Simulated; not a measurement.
# NbPd3, PBE: a self-consistent calculation at fixed positions

Program: an electronic-structure code (development build), plane waves with its own PAW datasets. The cell matches entry 1538101 of the Crystallography Open Database, at 1.043 times its volume per atom.

## Input

Lengths are in Å, energies in eV and positions fractional. Keys for the starting density, mixing and convergence are left out.

```yaml
crystal:
  lattice:
    - [-1.97507992, 1.97507992, 4.01253079]
    - [1.97507992, -1.97507992, 4.01253079]
    - [1.97507992, 1.97507992, -4.01253079]
  atoms:
    - { symbol: Nb, position: [0.0, 0.0, 0.0] }
    - { symbol: Pd, position: [0.75, 0.25, 0.5] }
    - { symbol: Pd, position: [0.25, 0.75, 0.5] }
    - { symbol: Pd, position: [0.5, 0.5, 0.0] }
kpoints:
  mp_grid: { grid: [5, 5, 6], shift: [0.0, 0.0, 0.0] }
magnetization:
  spin_polarized: false
scf:
  occupations: { method: fermi_dirac }
  lower_state_search: "off"
hamiltonian:
  pseudopotentials: { kind: paw }
  xc: pbe
basis:
  ecutwfc: 420
```

## Result

- Free energy: -25472.6051 eV per cell, -6368.1513 eV per atom (its zero depends on the PAW datasets)
- Energy extrapolated to zero smearing: -25472.5694 eV per cell
- Valence electrons: 67
- k-points at the start of the run: 48
- Spin: not polarised

Electrons near each atom are the smooth valence density's integral over a sphere (radii in Å: Nb 1.40, Pd 1.40). The spheres may overlap, only waves up to 11 Å⁻¹ are summed, and the values aren't ionic charges.

| Atom | Electrons |
|---|---|
| Nb 1 | 11.22 |
| Pd 2 | 17.44 |
| Pd 3 | 17.44 |
| Pd 4 | 17.45 |

Long-wave Fourier components of the smooth valence density, as its integral over the cell times exp(-iG·r), in electrons:

| h k l | d, Å | Re | Im |
|---|---|---|---|
| 1 1 -1 | 4.013 | -5.26 | 0.00 |
| 0 1 -1 | 3.544 | -5.17 | 0.00 |
| 0 1 0 | 3.544 | -5.17 | 0.00 |
| 1 0 0 | 3.544 | -5.17 | 0.00 |
| 1 0 -1 | 3.544 | -5.17 | 0.00 |
| 0 0 1 | 2.793 | -4.77 | 0.00 |
| 1 -1 0 | 2.793 | -4.78 | 0.00 |
| 0 2 -1 | 2.292 | 31.3 | 0.00 |
| 1 1 0 | 2.292 | 31.3 | 0.00 |
| 1 1 -2 | 2.292 | 31.3 | 0.00 |
| 2 0 -1 | 2.292 | 31.3 | 0.00 |
| 1 2 -2 | 2.215 | -4.10 | 0.00 |
| 1 2 -1 | 2.215 | -4.10 | 0.00 |
| 2 1 -1 | 2.215 | -4.10 | 0.00 |

This state isn't known to be the ground state.
